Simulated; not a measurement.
# CsHg, PBE: a self-consistent calculation at fixed positions

Program: an electronic-structure code (development build), plane waves with its own PAW datasets. The cell is a known structure type with other elements put in, at an estimated volume. It was generated, and needn't be a real material.

## Input

Lengths are in Å, energies in eV and positions fractional. Keys for the starting density, mixing and convergence are left out.

```yaml
crystal:
  lattice:
    - [4.027127, 0.0, 0.0]
    - [0.0, 4.027127, 0.0]
    - [0.0, 0.0, 4.027127]
  atoms:
    - { symbol: Cs, position: [0.0, 0.0, 0.0] }
    - { symbol: Hg, position: [0.5, 0.5, 0.5] }
kpoints:
  mp_grid: { grid: [5, 5, 5], shift: [0.0, 0.0, 0.0] }
magnetization:
  spin_polarized: false
scf:
  occupations: { method: fermi_dirac }
  lower_state_search: "off"
hamiltonian:
  pseudopotentials: { kind: paw }
  xc: pbe
basis:
  ecutwfc: 420
```

## Result

- Free energy: -19484.1055 eV per cell, -9742.0527 eV per atom (its zero depends on the PAW datasets)
- Energy extrapolated to zero smearing: -19484.0776 eV per cell
- Valence electrons: 29
- k-points at the start of the run: 10
- Spin: not polarised

Electrons near each atom are the smooth valence density's integral over a sphere (radii in Å: Cs 1.40, Hg 1.40). The spheres may overlap, only waves up to 11 Å⁻¹ are summed, and the values aren't ionic charges.

| Atom | Electrons |
|---|---|
| Cs 1 | 6.73 |
| Hg 2 | 18.60 |

Long-wave Fourier components of the smooth valence density, as the integral over the cell of the density times exp(-iG·r), in electrons:

| h k l | d, Å | Re | Im |
|---|---|---|---|
| 0 0 1 | 4.027 | -10.6 | 0.00 |
| 0 1 0 | 4.027 | -10.6 | 0.00 |
| 1 0 0 | 4.027 | -10.6 | 0.00 |
| 0 1 1 | 2.848 | 14.6 | 0.00 |
| 0 1 -1 | 2.848 | 14.6 | 0.00 |
| 1 0 1 | 2.848 | 14.6 | 0.00 |
| 1 0 -1 | 2.848 | 14.6 | 0.00 |
| 1 1 0 | 2.848 | 14.6 | 0.00 |
| 1 -1 0 | 2.848 | 14.6 | 0.00 |
| 1 1 1 | 2.325 | -8.13 | 0.00 |
| 1 1 -1 | 2.325 | -8.13 | 0.00 |
| 1 -1 1 | 2.325 | -8.13 | 0.00 |
| 1 -1 -1 | 2.325 | -8.13 | 0.00 |
| 0 0 2 | 2.014 | 8.48 | 0.00 |

This state isn't known to be the ground state.
